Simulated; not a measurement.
# F6BaK, r2SCAN: a self-consistent calculation at fixed positions

Program: an electronic-structure code (development build), plane waves with its own PAW datasets. The cell is a known structure type with other elements put in, at an estimated volume. It was generated, and needn't be a real material.

## Input

Lengths are in Å, energies in eV and positions fractional. Keys for the starting density, mixing and convergence are left out.

```yaml
crystal:
  lattice:
    - [5.024297, 0.0, 0.0]
    - [-0.597508, 4.988643, 0.0]
    - [-0.597508, -0.673347, 4.94299]
  atoms:
    - { symbol: F, position: [0.272, 0.272, 0.861] }
    - { symbol: F, position: [0.861, 0.272, 0.272] }
    - { symbol: F, position: [0.272, 0.861, 0.272] }
    - { symbol: F, position: [0.728, 0.728, 0.139] }
    - { symbol: F, position: [0.728, 0.139, 0.728] }
    - { symbol: F, position: [0.139, 0.728, 0.728] }
    - { symbol: Ba, position: [0.5, 0.5, 0.5] }
    - { symbol: K, position: [0.0, 0.0, 0.0] }
kpoints:
  mp_grid: { grid: [4, 4, 4], shift: [0.5, 0.5, 0.5] }
magnetization:
  spin_polarized: false
scf:
  occupations: { method: fermi_dirac }
  lower_state_search: "off"
hamiltonian:
  pseudopotentials: { kind: paw }
  xc: r2scan
basis:
  ecutwfc: 500
```

## Result

- Free energy: -12360.2379 eV per cell, -1545.0297 eV per atom (its zero depends on the PAW datasets)
- Energy extrapolated to zero smearing: -12360.0395 eV per cell
- Valence electrons: 61
- k-points at the start of the run: 10
- Spin: not polarised

Electrons near each atom are the smooth valence density's integral over a sphere (radii in Å: F 0.96, Ba 1.40, K 1.40). The spheres may overlap, only waves up to 11 Å⁻¹ are summed, and the values aren't ionic charges.

| Atom | Electrons |
|---|---|
| F 1 | 6.58 |
| F 2 | 6.58 |
| F 3 | 6.58 |
| F 4 | 6.58 |
| F 5 | 6.58 |
| F 6 | 6.58 |
| Ba 7 | 7.33 |
| K 8 | 8.68 |

Long-wave Fourier components of the smooth valence density, as its integral over the cell times exp(-iG·r), in electrons:

| h k l | d, Å | Re | Im |
|---|---|---|---|
| 0 1 0 | 4.943 | 5.40 | 0.00 |
| 0 0 1 | 4.943 | 5.40 | 0.00 |
| 1 0 0 | 4.943 | 5.40 | 0.00 |
| 1 -1 0 | 3.758 | 2.33 | 0.00 |
| 0 1 -1 | 3.758 | 2.33 | 0.00 |
| 1 0 -1 | 3.758 | 2.33 | 0.00 |
| 0 1 1 | 3.281 | 13.8 | 0.00 |
| 1 1 0 | 3.281 | 13.8 | 0.00 |
| 1 0 1 | 3.281 | 13.8 | 0.00 |
| 1 1 -1 | 2.992 | 11.1 | 0.00 |
| 1 -1 -1 | 2.992 | 11.1 | 0.00 |
| 1 -1 1 | 2.992 | 11.1 | 0.00 |
| 1 1 1 | 2.532 | -22.5 | 0.00 |
| 0 2 0 | 2.471 | -13.9 | 0.00 |

This state isn't known to be the ground state.
